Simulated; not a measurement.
# YSn3, RPBE: a self-consistent calculation at fixed positions

Program: an electronic-structure code (development build), plane waves with its own PAW datasets. The cell is a known structure type with other elements put in, then strained and with its atoms displaced. It was generated, and needn't be a real material.

## Input

Lengths are in Å, energies in eV and positions fractional. Keys for the starting density, mixing and convergence are left out.

```yaml
crystal:
  lattice:
    - [4.741778, -0.001646, 0.018728]
    - [-0.001646, 4.737599, 0.024993]
    - [0.018728, 0.024993, 4.736831]
  atoms:
    - { symbol: "Y", position: [0.999748, 0.006928, 0.023529] }
    - { symbol: Sn, position: [0.968486, 0.494882, 0.521676] }
    - { symbol: Sn, position: [0.486753, 0.015367, 0.493689] }
    - { symbol: Sn, position: [0.501167, 0.484755, 0.977556] }
kpoints:
  mp_grid: { grid: [4, 4, 4], shift: [0.0, 0.5, 0.0] }
magnetization:
  spin_polarized: false
scf:
  occupations: { method: gaussian, width: 0.0379 }
  lower_state_search: "off"
hamiltonian:
  pseudopotentials: { kind: paw }
  xc: rpbe
basis:
  ecutwfc: 420
```

## Result

- Free energy: -21955.2609 eV per cell, -5488.8152 eV per atom (its zero depends on the PAW datasets)
- Energy extrapolated to zero smearing: -21955.2584 eV per cell
- Valence electrons: 53
- k-points at the start of the run: 32
- Spin: not polarised

Electrons near each atom are the smooth valence density's integral over a sphere (radii in Å: Y 1.40, Sn 1.40). The spheres may overlap, only waves up to 11 Å⁻¹ are summed, and the values aren't ionic charges.

| Atom | Electrons |
|---|---|
| Y 1 | 8.83 |
| Sn 2 | 12.21 |
| Sn 3 | 12.22 |
| Sn 4 | 12.21 |

Long-wave Fourier components of the smooth valence density, as its integral over the cell times exp(-iG·r), in electrons:

| h k l | d, Å | Re | Im |
|---|---|---|---|
| 1 0 0 | 4.742 | -3.36 | 1.32 |
| 0 1 0 | 4.737 | -3.16 | -2.79 |
| 0 0 1 | 4.737 | -3.28 | 1.42 |
| 0 1 1 | 3.367 | -3.01 | -3.66 |
| 1 0 1 | 3.364 | -3.14 | -1.52 |
| 1 -1 0 | 3.353 | -2.90 | -3.70 |
| 1 1 0 | 3.350 | -2.92 | -1.39 |
| 1 0 -1 | 3.338 | -2.60 | -0.34 |
| 0 1 -1 | 3.332 | -3.19 | 3.68 |
| 1 1 1 | 2.752 | 26.9 | 1.72 |
| 1 -1 -1 | 2.739 | 26.3 | 2.36 |
| 1 -1 1 | 2.734 | 26.8 | 1.65 |
| 1 1 -1 | 2.718 | 26.3 | 2.36 |
| 2 0 0 | 2.371 | 22.4 | 3.48 |

This state isn't known to be the ground state.
